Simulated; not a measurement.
# Cr2Se4, PBE0: a self-consistent calculation at fixed positions

Program: an electronic-structure code (development build), plane waves with its own PAW datasets. The cell is a known structure type with other elements put in, at an estimated volume. It was generated, and needn't be a real material. It carries a charge of +1 e.

## Input

Lengths are in Å, energies in eV and positions fractional. Keys for the starting density, mixing and convergence are left out.

```yaml
crystal:
  lattice:
    - [0.0, 5.45651396, 0.0]
    - [6.72938016, -2.72825698, 0.0]
    - [2.91369197, 0.0, -6.22006056]
  atoms:
    - { symbol: Cr, position: [0.818, 0.636, 0.631], spin: 2.1 }
    - { symbol: Cr, position: [0.182, 0.364, 0.369], spin: 2.1 }
    - { symbol: Se, position: [0.145, 0.29, 0.895] }
    - { symbol: Se, position: [0.855, 0.71, 0.105] }
    - { symbol: Se, position: [0.524, 0.048, 0.743] }
    - { symbol: Se, position: [0.476, 0.952, 0.257] }
  symmetry: { detect: false, time_reversal: true }
kpoints:
  mp_grid: { grid: [1, 1, 1], shift: [0, 0, 0] }
magnetization:
  spin_polarized: true
scf:
  occupations: { method: cold, width: 0.0149 }
hamiltonian:
  pseudopotentials: { kind: paw }
  xc: pbe0
total_charge: 1
basis:
  ecutwfc: 420
```

## Result

The hybrid ran on the mesh above. Its free energy and density were then corrected to a 4×3×3 mesh, by adding the change that a PBE run showed between the two meshes.

- Free energy: -28631.9386 eV per cell, -4771.9898 eV per atom (its zero depends on the PAW datasets)
- Valence electrons: 91
- k-points at the start of the run: 1
- Spin: collinear
- Total spin moment of the cell: about 2.6 μB

Electrons near each atom are the smooth valence density's integral over a sphere (radii in Å: Cr 1.40, Se 1.40). The spheres may overlap, only waves up to 11 Å⁻¹ are summed, and the values aren't ionic charges. The spin moments are the program's own, from other spheres that don't overlap.

| Atom | Electrons | Spin moment, μB |
|---|---|---|
| Cr 1 | 12.39 | 4.45 |
| Cr 2 | 12.43 | 4.50 |
| Se 3 | 14.49 | -1.31 |
| Se 4 | 14.50 | -1.30 |
| Se 5 | 14.39 | -0.86 |
| Se 6 | 14.43 | -0.51 |

Long-wave Fourier components of the smooth valence density, as the integral over the cell of the density times exp(-iG·r), in electrons:

| h k l | d, Å | Re | Im |
|---|---|---|---|
| 0 0 1 | 6.220 | 4.84 | -0.07 |
| 0 1 0 | 6.094 | 3.99 | 0.00 |
| 0 1 1 | 5.736 | 15.9 | -0.04 |
| 1 0 0 | 4.980 | -0.59 | -0.02 |
| 1 -1 0 | 4.980 | -0.59 | 0.02 |
| 1 0 1 | 4.265 | 1.58 | 0.02 |
| 1 -1 -1 | 4.265 | 1.58 | -0.02 |
| 0 1 -1 | 3.648 | -6.49 | 0.17 |
| 1 0 -1 | 3.595 | 12.5 | 0.05 |
| 1 -1 1 | 3.595 | 12.5 | -0.05 |
| 0 1 2 | 3.419 | 13.5 | -0.08 |
| 1 1 1 | 3.401 | -3.08 | 0.03 |
| 1 -2 -1 | 3.401 | -3.08 | -0.03 |
| 0 2 1 | 3.356 | 5.94 | -0.03 |

This state isn't known to be the ground state. The atoms' spin moments are those before the correction to the finer mesh.
